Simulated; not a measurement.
# Sm4Ge6Li4, r2SCAN: a self-consistent calculation at fixed positions

Program: an electronic-structure code (development build), plane waves with its own PAW datasets. The cell is strained, with displaced atoms. It was generated, and needn't be a real material.

## Input

Lengths are in Å, energies in eV and positions fractional. Keys for the starting density, mixing and convergence are left out.

```yaml
crystal:
  lattice:
    - [4.444455, 0.060424, -0.107094]
    - [2.094428, -8.717823, 0.058024]
    - [0.167557, 0.082533, -6.96899]
  atoms:
    - { symbol: Sm, position: [0.490141, 0.118855, 0.755102] }
    - { symbol: Sm, position: [0.60241, 0.877877, 0.266713] }
    - { symbol: Sm, position: [0.702041, 0.660731, 0.759378] }
    - { symbol: Sm, position: [0.383151, 0.325729, 0.271397] }
    - { symbol: Ge, position: [0.061716, 0.885072, 0.923762] }
    - { symbol: Ge, position: [0.902024, 0.082052, 0.417134] }
    - { symbol: Ge, position: [0.814414, 0.122565, 0.030968] }
    - { symbol: Ge, position: [0.05286, 0.861248, 0.540674] }
    - { symbol: Ge, position: [0.239526, 0.466294, 0.718911] }
    - { symbol: Ge, position: [0.775702, 0.562083, 0.23531] }
    - { symbol: Li, position: [0.252755, 0.615848, 0.424966] }
    - { symbol: Li, position: [0.866246, 0.400737, 0.957833] }
    - { symbol: Li, position: [0.780339, 0.360061, 0.566484] }
    - { symbol: Li, position: [0.216656, 0.580868, 0.037478] }
kpoints:
  mp_grid: { grid: [4, 2, 3], shift: [0.0, 0.0, 0.5] }
magnetization:
  spin_polarized: false
scf:
  occupations: { method: fermi_dirac }
  lower_state_search: standard
hamiltonian:
  pseudopotentials: { kind: paw }
  xc: r2scan
basis:
  ecutwfc: 500
```

## Result

- Free energy: -59655.8776 eV per cell, -4261.1341 eV per atom (its zero depends on the PAW datasets)
- Energy extrapolated to zero smearing: -59655.5427 eV per cell
- Valence electrons: 160
- k-points at the start of the run: 14
- Spin: not polarised

Electrons near each atom are the smooth valence density's integral over a sphere (radii in Å: Sm 1.40, Ge 1.40, Li 1.40). The spheres may overlap, only waves up to 11 Å⁻¹ are summed, and the values aren't ionic charges.

| Atom | Electrons |
|---|---|
| Sm 1 | 13.82 |
| Sm 2 | 13.80 |
| Sm 3 | 13.80 |
| Sm 4 | 13.74 |
| Ge 5 | 13.11 |
| Ge 6 | 13.36 |
| Ge 7 | 13.35 |
| Ge 8 | 13.37 |
| Ge 9 | 13.24 |
| Ge 10 | 13.15 |
| Li 11 | 3.22 |
| Li 12 | 3.13 |
| Li 13 | 2.96 |
| Li 14 | 3.11 |

Long-wave Fourier components of the smooth valence density, as its integral over the cell times exp(-iG·r), in electrons:

| h k l | d, Å | Re | Im |
|---|---|---|---|
| 0 1 0 | 8.744 | 12.5 | 4.49 |
| 0 0 1 | 6.961 | -2.62 | 0.22 |
| 0 1 -1 | 5.510 | 5.92 | -1.28 |
| 0 1 1 | 5.385 | -5.94 | -4.97 |
| 0 2 0 | 4.372 | 16.0 | -2.85 |
| 1 0 0 | 4.331 | 7.95 | 18.0 |
| 1 1 0 | 4.275 | 6.37 | 24.6 |
| 1 0 1 | 3.767 | 15.1 | 11.6 |
| 0 2 -1 | 3.742 | -9.44 | -8.83 |
| 1 1 1 | 3.710 | -9.78 | -3.08 |
| 0 2 1 | 3.664 | 8.61 | -6.89 |
| 1 0 -1 | 3.594 | -18.2 | 3.69 |
| 1 1 -1 | 3.580 | 8.13 | -3.65 |
| 1 -1 0 | 3.579 | 17.0 | -1.49 |

This state isn't known to be the ground state.
